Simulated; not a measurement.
# F6Ga2, a composed functional: a self-consistent calculation at fixed positions

Program: an electronic-structure code (development build), plane waves with its own PAW datasets. The cell is a known structure type with other elements put in, at an estimated volume, with no exact symmetry. It was generated, and needn't be a real material.

## Input

Lengths are in Å, energies in eV and positions fractional. Keys for the starting density, mixing and convergence are left out.

```yaml
crystal:
  lattice:
    - [1.33720209, -4.18266103, -5.718e-05]
    - [-1.605e-05, 2.30491797, -3.73820136]
    - [5.87551351, 4.18244935, -4.213e-05]
  atoms:
    - { symbol: F, position: [0.810266, 0.718909, 0.747268] }
    - { symbol: F, position: [0.228112, 0.333733, 0.729894] }
    - { symbol: F, position: [0.729074, 0.229985, 0.74739] }
    - { symbol: F, position: [0.155351, 0.232301, 0.25839] }
    - { symbol: F, position: [0.753519, 0.680305, 0.262671] }
    - { symbol: F, position: [0.288778, 0.814387, 0.225545] }
    - { symbol: Ga, position: [0.006797, 0.006489, 0.996524] }
    - { symbol: Ga, position: [0.458543, 0.467396, 0.497067] }
kpoints:
  mp_grid: { grid: [5, 5, 3], shift: [0.0, 0.0, 0.0] }
magnetization:
  spin_polarized: false
scf:
  occupations: { method: fermi_dirac, width: 0.0136 }
  lower_state_search: "off"
hamiltonian:
  pseudopotentials: { kind: paw }
  xc: { exchange: { rpbe: 0.56, pbe: 0.44 }, correlation: pbesol }
basis:
  ecutwfc: 420
```

## Result

- Free energy: -12444.7007 eV per cell, -1555.5876 eV per atom (its zero depends on the PAW datasets)
- Energy extrapolated to zero smearing: -12444.6993 eV per cell
- Valence electrons: 68
- k-points at the start of the run: 38
- Spin: not polarised

Electrons near each atom are the smooth valence density's integral over a sphere (radii in Å: F 0.96, Ga 1.40). The spheres may overlap, only waves up to 11 Å⁻¹ are summed, and the values aren't ionic charges.

| Atom | Electrons |
|---|---|
| F 1 | 6.64 |
| F 2 | 6.68 |
| F 3 | 6.67 |
| F 4 | 6.68 |
| F 5 | 6.65 |
| F 6 | 6.67 |
| Ga 7 | 11.64 |
| Ga 8 | 11.74 |

Long-wave Fourier components of the smooth valence density, as its integral over the cell times exp(-iG·r), in electrons:

| h k l | d, Å | Re | Im |
|---|---|---|---|
| 0 0 1 | 6.752 | -0.95 | 0.06 |
| 0 1 0 | 3.738 | -2.73 | -2.62 |
| 1 0 0 | 3.738 | 4.62 | -2.14 |
| 1 -1 -1 | 3.738 | -1.03 | -0.03 |
| 0 1 1 | 3.561 | 29.7 | -0.43 |
| 1 -1 0 | 3.560 | 27.5 | 0.05 |
| 1 0 -1 | 3.560 | 28.4 | 0.94 |
| 0 0 2 | 3.376 | -15.9 | -1.34 |
| 0 1 -1 | 3.041 | 9.27 | 5.90 |
| 1 0 1 | 3.041 | 7.46 | 1.92 |
| 1 -1 -2 | 3.041 | 9.31 | -1.72 |
| 0 1 2 | 2.773 | 2.93 | -1.89 |
| 1 -1 1 | 2.773 | -3.05 | -1.83 |
| 1 0 -2 | 2.773 | -0.58 | -4.14 |

This state isn't known to be the ground state.
